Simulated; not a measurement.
# B12, PBE: a self-consistent calculation at fixed positions

Program: an electronic-structure code (development build), plane waves with its own PAW datasets. The cell is a crystal's, with a point defect. It was generated, and needn't be a real material.

## Input

Lengths are in Å, energies in eV and positions fractional. Keys for the starting density, mixing and convergence are left out.

```yaml
crystal:
  lattice:
    - [0.001407, 3.72465, 3.727717]
    - [3.727383, 0.000712, 3.728412]
    - [3.727019, 3.724981, 0.001076]
  atoms:
    - { symbol: B, position: [0.816248, 0.510896, 0.495566] }
    - { symbol: B, position: [0.830926, 0.490298, 0.16889] }
    - { symbol: B, position: [0.491554, 0.828608, 0.17649] }
    - { symbol: B, position: [0.506431, 0.82708, 0.493146] }
    - { symbol: B, position: [0.155723, 0.508838, 0.507125] }
    - { symbol: B, position: [0.508377, 0.141061, 0.497469] }
    - { symbol: B, position: [0.513235, 0.15243, 0.817033] }
    - { symbol: B, position: [0.136965, 0.514006, 0.834568] }
    - { symbol: B, position: [0.142067, 0.853483, 0.508027] }
    - { symbol: B, position: [0.517865, 0.498727, 0.830867] }
    - { symbol: B, position: [0.507696, 0.486839, 0.168224] }
    - { symbol: B, position: [0.822955, 0.181949, 0.49765] }
kpoints:
  mp_grid: { grid: [4, 4, 4], shift: [0.0, 0.0, 0.0] }
magnetization:
  spin_polarized: false
scf:
  occupations: { method: fermi_dirac }
  lower_state_search: "off"
hamiltonian:
  pseudopotentials: { kind: paw }
  xc: pbe
basis:
  ecutwfc: 420
```

## Result

- Free energy: -1866.4769 eV per cell, -155.5397 eV per atom (its zero depends on the PAW datasets)
- Energy extrapolated to zero smearing: -1866.3917 eV per cell
- Valence electrons: 36
- k-points at the start of the run: 36
- Spin: not polarised

Electrons near each atom are the smooth valence density's integral over a sphere (radii in Å: B 1.15). The spheres may overlap, only waves up to 11 Å⁻¹ are summed, and the values aren't ionic charges.

| Atom | Electrons |
|---|---|
| B 1 | 3.56 |
| B 2 | 3.55 |
| B 3 | 3.32 |
| B 4 | 3.58 |
| B 5 | 3.22 |
| B 6 | 3.34 |
| B 7 | 3.26 |
| B 8 | 3.26 |
| B 9 | 3.31 |
| B 10 | 3.27 |
| B 11 | 3.39 |
| B 12 | 3.62 |

Long-wave Fourier components of the smooth valence density, as its integral over the cell times exp(-iG·r), in electrons:

| h k l | d, Å | Re | Im |
|---|---|---|---|
| 1 1 1 | 4.304 | -5.91 | -0.32 |
| 0 1 0 | 4.303 | -5.73 | 0.23 |
| 0 0 1 | 4.302 | -6.43 | -0.04 |
| 1 0 0 | 4.302 | -5.72 | 1.29 |
| 1 1 0 | 3.728 | -0.08 | -0.62 |
| 0 1 1 | 3.727 | -0.70 | 0.03 |
| 1 0 1 | 3.724 | 0.11 | 0.08 |
| 1 2 1 | 2.636 | -3.35 | 0.08 |
| 2 1 1 | 2.635 | -4.04 | -0.31 |
| 1 0 -1 | 2.635 | -2.81 | -0.54 |
| 1 1 2 | 2.635 | -2.69 | -0.40 |
| 0 1 -1 | 2.635 | -3.26 | -0.25 |
| 1 -1 0 | 2.634 | -3.76 | -0.55 |
| 2 2 1 | 2.248 | 2.46 | 0.26 |

This state isn't known to be the ground state.
